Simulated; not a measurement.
# BiAgCs2Br5, a composed functional: a self-consistent calculation at fixed positions

Program: an electronic-structure code (development build), plane waves with its own PAW datasets. The cell is a crystal's, with a point defect. It was generated, and needn't be a real material.

## Input

Lengths are in Å, energies in eV and positions fractional. Keys for the starting density, mixing and convergence are left out.

```yaml
crystal:
  lattice:
    - [0.014855, 5.686721, 5.715594]
    - [5.712788, 0.021981, 5.708468]
    - [5.695064, 5.661871, 0.039706]
  atoms:
    - { symbol: Bi, position: [0.003539, 0.986536, 0.991048] }
    - { symbol: Ag, position: [0.501075, 0.502752, 0.491939] }
    - { symbol: Cs, position: [0.25172, 0.255532, 0.246265] }
    - { symbol: Cs, position: [0.745277, 0.737994, 0.770052] }
    - { symbol: Br, position: [0.246923, 0.736823, 0.253396] }
    - { symbol: Br, position: [0.261261, 0.743385, 0.751733] }
    - { symbol: Br, position: [0.751854, 0.24469, 0.749731] }
    - { symbol: Br, position: [0.249216, 0.255736, 0.762866] }
    - { symbol: Br, position: [0.744767, 0.754649, 0.243988] }
kpoints:
  mp_grid: { grid: [3, 3, 3], shift: [0.0, 0.0, 0.0] }
magnetization:
  spin_polarized: false
scf:
  occupations: { method: fermi_dirac }
  lower_state_search: "off"
hamiltonian:
  pseudopotentials: { kind: paw }
  xc: { exchange: { rpbe: 0.88, rpw86: 0.12 }, correlation: pbe }
basis:
  ecutwfc: 420
```

## Result

- Free energy: -45368.6878 eV per cell, -5040.9653 eV per atom (its zero depends on the PAW datasets)
- Energy extrapolated to zero smearing: -45368.6452 eV per cell
- Valence electrons: 87
- k-points at the start of the run: 14
- Spin: not polarised

Electrons near each atom are the smooth valence density's integral over a sphere (radii in Å: Bi 1.40, Ag 1.40, Cs 1.40, Br 1.40). The spheres may overlap, only waves up to 11 Å⁻¹ are summed, and the values aren't ionic charges.

| Atom | Electrons |
|---|---|
| Bi 1 | 12.70 |
| Ag 2 | 17.90 |
| Cs 3 | 6.68 |
| Cs 4 | 6.68 |
| Br 5 | 6.09 |
| Br 6 | 6.09 |
| Br 7 | 6.09 |
| Br 8 | 6.07 |
| Br 9 | 6.10 |

Long-wave Fourier components of the smooth valence density, as its integral over the cell times exp(-iG·r), in electrons:

| h k l | d, Å | Re | Im |
|---|---|---|---|
| 1 1 1 | 6.593 | -4.97 | 7.00 |
| 1 0 0 | 6.570 | -5.24 | -6.15 |
| 0 1 0 | 6.559 | -5.94 | 7.26 |
| 0 0 1 | 6.532 | -2.91 | 5.73 |
| 0 1 1 | 5.696 | 32.9 | 2.39 |
| 1 1 0 | 5.692 | 21.7 | 0.65 |
| 1 0 1 | 5.663 | 21.6 | 1.25 |
| 1 2 1 | 4.038 | 29.8 | 3.70 |
| 2 1 1 | 4.031 | 21.3 | 0.32 |
| 1 -1 0 | 4.017 | 29.9 | 0.41 |
| 1 1 2 | 4.015 | 29.6 | 1.57 |
| 1 0 -1 | 4.015 | 29.8 | -1.05 |
| 0 1 -1 | 3.998 | 21.1 | -0.33 |
| 2 2 1 | 3.444 | -4.18 | 5.14 |

This state isn't known to be the ground state.
